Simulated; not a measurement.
# Ca2Sb2, PBE: a self-consistent calculation at fixed positions

Program: an electronic-structure code (development build), plane waves with its own PAW datasets. The cell is a known structure type with other elements put in, then strained and with its atoms displaced. It was generated, and needn't be a real material.

## Input

Lengths are in Å, energies in eV and positions fractional. Keys for the starting density, mixing and convergence are left out.

```yaml
crystal:
  lattice:
    - [3.904217, 0.001899, -0.04654]
    - [-1.950464, 3.473338, 0.008481]
    - [-2.05591, 1.118856, 8.818927]
  atoms:
    - { symbol: Ca, position: [0.230829, 0.745543, 0.674286] }
    - { symbol: Ca, position: [0.794494, 0.235765, 0.319392] }
    - { symbol: Sb, position: [0.390531, 0.635389, 0.14168] }
    - { symbol: Sb, position: [0.563526, 0.386125, 0.852256] }
kpoints:
  mp_grid: { grid: [5, 5, 2], shift: [0.5, 0.0, 0.5] }
magnetization:
  spin_polarized: false
scf:
  occupations: { method: fermi_dirac, width: 0.0177 }
  lower_state_search: "off"
hamiltonian:
  pseudopotentials: { kind: paw }
  xc: pbe
basis:
  ecutwfc: 420
```

## Result

- Free energy: -16601.0121 eV per cell, -4150.2530 eV per atom (its zero depends on the PAW datasets)
- Energy extrapolated to zero smearing: -16601.0090 eV per cell
- Valence electrons: 50
- k-points at the start of the run: 25
- Spin: not polarised

Electrons near each atom are the smooth valence density's integral over a sphere (radii in Å: Ca 1.40, Sb 1.40). The spheres may overlap, only waves up to 11 Å⁻¹ are summed, and the values aren't ionic charges.

| Atom | Electrons |
|---|---|
| Ca 1 | 8.72 |
| Ca 2 | 8.67 |
| Sb 3 | 13.17 |
| Sb 4 | 13.19 |

Long-wave Fourier components of the smooth valence density, as its integral over the cell times exp(-iG·r), in electrons:

| h k l | d, Å | Re | Im |
|---|---|---|---|
| 0 0 1 | 8.799 | 9.18 | 0.17 |
| 0 0 2 | 4.399 | -14.7 | -0.58 |
| 0 1 0 | 3.448 | -13.6 | 0.97 |
| 1 -1 -1 | 3.381 | -9.15 | -2.75 |
| 1 0 0 | 3.366 | -14.1 | -2.60 |
| 0 1 1 | 3.353 | -8.64 | -1.00 |
| 1 0 -1 | 3.317 | -13.8 | 0.90 |
| 1 -1 0 | 3.281 | -6.91 | 2.63 |
| 0 1 -1 | 3.085 | -7.66 | 1.95 |
| 1 -1 -2 | 3.044 | -8.85 | -4.68 |
| 1 0 1 | 2.995 | -7.25 | -3.21 |
| 0 0 3 | 2.933 | -5.18 | -0.27 |
| 1 0 -2 | 2.894 | 19.2 | 0.50 |
| 0 1 2 | 2.891 | 23.1 | 0.36 |

This state isn't known to be the ground state.
